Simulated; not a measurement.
# Ag2Y2, PBEsol: a self-consistent calculation at fixed positions

Program: an electronic-structure code (development build), plane waves with its own PAW datasets. The cell is strained, with displaced atoms. It was generated, and needn't be a real material.

## Input

Lengths are in Å, energies in eV and positions fractional. Keys for the starting density, mixing and convergence are left out.

```yaml
crystal:
  lattice:
    - [3.584498, 0.023689, -3.473309]
    - [0.005231, 3.573749, -0.018459]
    - [3.661236, -0.013228, 3.550047]
  atoms:
    - { symbol: Ag, position: [0.996478, 0.990104, 0.002529] }
    - { symbol: Ag, position: [0.514577, 0.024116, 0.503777] }
    - { symbol: "Y", position: [0.998182, 0.503381, 0.474816] }
    - { symbol: "Y", position: [0.49926, 0.511908, 0.995116] }
kpoints:
  mp_grid: { grid: [4, 5, 4], shift: [0.0, 0.5, 0.5] }
magnetization:
  spin_polarized: false
scf:
  occupations: { method: fermi_dirac }
  lower_state_search: "off"
hamiltonian:
  pseudopotentials: { kind: paw }
  xc: pbesol
basis:
  ecutwfc: 420
```

## Result

- Free energy: -22635.9718 eV per cell, -5658.9930 eV per atom (its zero depends on the PAW datasets)
- Energy extrapolated to zero smearing: -22635.9205 eV per cell
- Valence electrons: 60
- k-points at the start of the run: 40
- Spin: not polarised

Electrons near each atom are the smooth valence density's integral over a sphere (radii in Å: Ag 1.40, Y 1.40). The spheres may overlap, only waves up to 11 Å⁻¹ are summed, and the values aren't ionic charges.

| Atom | Electrons |
|---|---|
| Ag 1 | 18.18 |
| Ag 2 | 18.17 |
| Y 3 | 8.88 |
| Y 4 | 8.87 |

Long-wave Fourier components of the smooth valence density, as the integral over the cell of the density times exp(-iG·r), in electrons:

| h k l | d, Å | Re | Im |
|---|---|---|---|
| 0 0 1 | 5.097 | 0.10 | -0.91 |
| 1 0 0 | 4.989 | 0.06 | 1.91 |
| 1 0 1 | 3.622 | 15.8 | -2.87 |
| 0 1 0 | 3.574 | 15.6 | -0.66 |
| 1 0 -1 | 3.511 | 15.7 | 0.65 |
| 0 1 -1 | 2.934 | 0.01 | 2.20 |
| 0 1 1 | 2.919 | 0.14 | 3.63 |
| 1 1 0 | 2.918 | 0.31 | 3.71 |
| 1 -1 0 | 2.892 | 0.00 | -1.01 |
| 0 0 2 | 2.549 | 30.1 | 0.70 |
| 1 1 1 | 2.548 | 29.9 | -1.69 |
| 1 -1 1 | 2.540 | 30.1 | 1.04 |
| 1 1 -1 | 2.518 | 29.6 | -2.39 |
| 2 0 0 | 2.494 | 29.5 | -1.35 |

This state isn't known to be the ground state.
